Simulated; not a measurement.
# F6MnSn, PBE +U: a self-consistent calculation at fixed positions

Program: an electronic-structure code (development build), plane waves with its own PAW datasets. The cell is a known structure type with other elements put in, then strained and with its atoms displaced. It was generated, and needn't be a real material.

## Input

Lengths are in Å, energies in eV and positions fractional. Keys for the starting density, mixing and convergence are left out.

```yaml
crystal:
  lattice:
    - [5.080678, -0.030001, -0.083487]
    - [-2.56632, 4.432806, 0.010512]
    - [-0.057667, -2.977592, 4.585039]
  atoms:
    - { symbol: F, position: [0.346403, 0.165503, 0.235736] }
    - { symbol: F, position: [0.979987, 0.382796, 0.258764] }
    - { symbol: F, position: [0.824521, 0.816932, 0.261508] }
    - { symbol: F, position: [0.597829, 0.779313, 0.742736] }
    - { symbol: F, position: [0.966975, 0.544458, 0.777641] }
    - { symbol: F, position: [0.177106, 0.142978, 0.706422] }
    - { symbol: Mn, position: [0.510862, 0.068768, 0.543599] }
    - { symbol: Sn, position: [0.94136, 0.984965, 0.969339] }
kpoints:
  mp_grid: { grid: [4, 5, 4], shift: [0.5, 0.5, 0.0] }
magnetization:
  spin_polarized: true
scf:
  occupations: { method: fermi_dirac }
hamiltonian:
  pseudopotentials: { kind: paw }
  xc: pbe
  hubbard:
    projectors: all-electron-ortho-atomic
    sites: [{ species: Mn, l: d, u_eff: 1.72 }]
basis:
  ecutwfc: 420
```

## Result

- Free energy: -14770.6383 eV per cell, -1846.3298 eV per atom (its zero depends on the PAW datasets)
- Energy extrapolated to zero smearing: -14770.6383 eV per cell
- Valence electrons: 71
- k-points at the start of the run: 40
- Spin: collinear
- Total spin moment of the cell: about 5.0 μB

Electrons near each atom are the smooth valence density's integral over a sphere (radii in Å: F 0.96, Mn 1.40, Sn 1.40). The spheres may overlap, only waves up to 11 Å⁻¹ are summed, and the values aren't ionic charges. The spin moments are the program's own, from other spheres that don't overlap.

| Atom | Electrons | Spin moment, μB |
|---|---|---|
| F 1 | 6.74 | 0.02 |
| F 2 | 6.80 | 0.01 |
| F 3 | 6.69 | 0.01 |
| F 4 | 7.02 | 0.01 |
| F 5 | 6.73 | 0.04 |
| F 6 | 6.73 | 0.04 |
| Mn 7 | 13.74 | 4.15 |
| Sn 8 | 14.17 | 0.00 |

Eigenvalues of the Hubbard occupation matrices (spin up; spin down):

- Mn 7 3d: 0.99 0.99 1.00 1.00 1.00; 0.02 0.02 0.03 0.06 0.07

Long-wave Fourier components of the smooth valence density, as its integral over the cell times exp(-iG·r), in electrons:

| h k l | d, Å | Re | Im |
|---|---|---|---|
| 0 0 1 | 4.562 | -2.73 | 4.82 |
| 1 -1 0 | 4.238 | 5.51 | -2.60 |
| 0 1 -1 | 4.222 | 3.33 | 3.74 |
| 1 0 0 | 4.129 | 6.68 | 4.89 |
| 1 0 -1 | 3.750 | 18.2 | 6.42 |
| 0 1 0 | 3.687 | 19.5 | -4.77 |
| 1 -1 1 | 3.680 | 13.2 | 3.33 |
| 1 -1 -1 | 2.736 | 16.3 | 6.07 |
| 0 1 -2 | 2.724 | 20.1 | 3.26 |
| 1 0 1 | 2.651 | 16.3 | -0.35 |
| 1 -2 1 | 2.561 | -0.91 | 11.9 |
| 2 -1 0 | 2.539 | 0.70 | 3.91 |
| 1 1 -1 | 2.534 | 7.79 | 0.39 |
| 1 0 -2 | 2.359 | -4.09 | -7.25 |

This state isn't known to be the ground state.
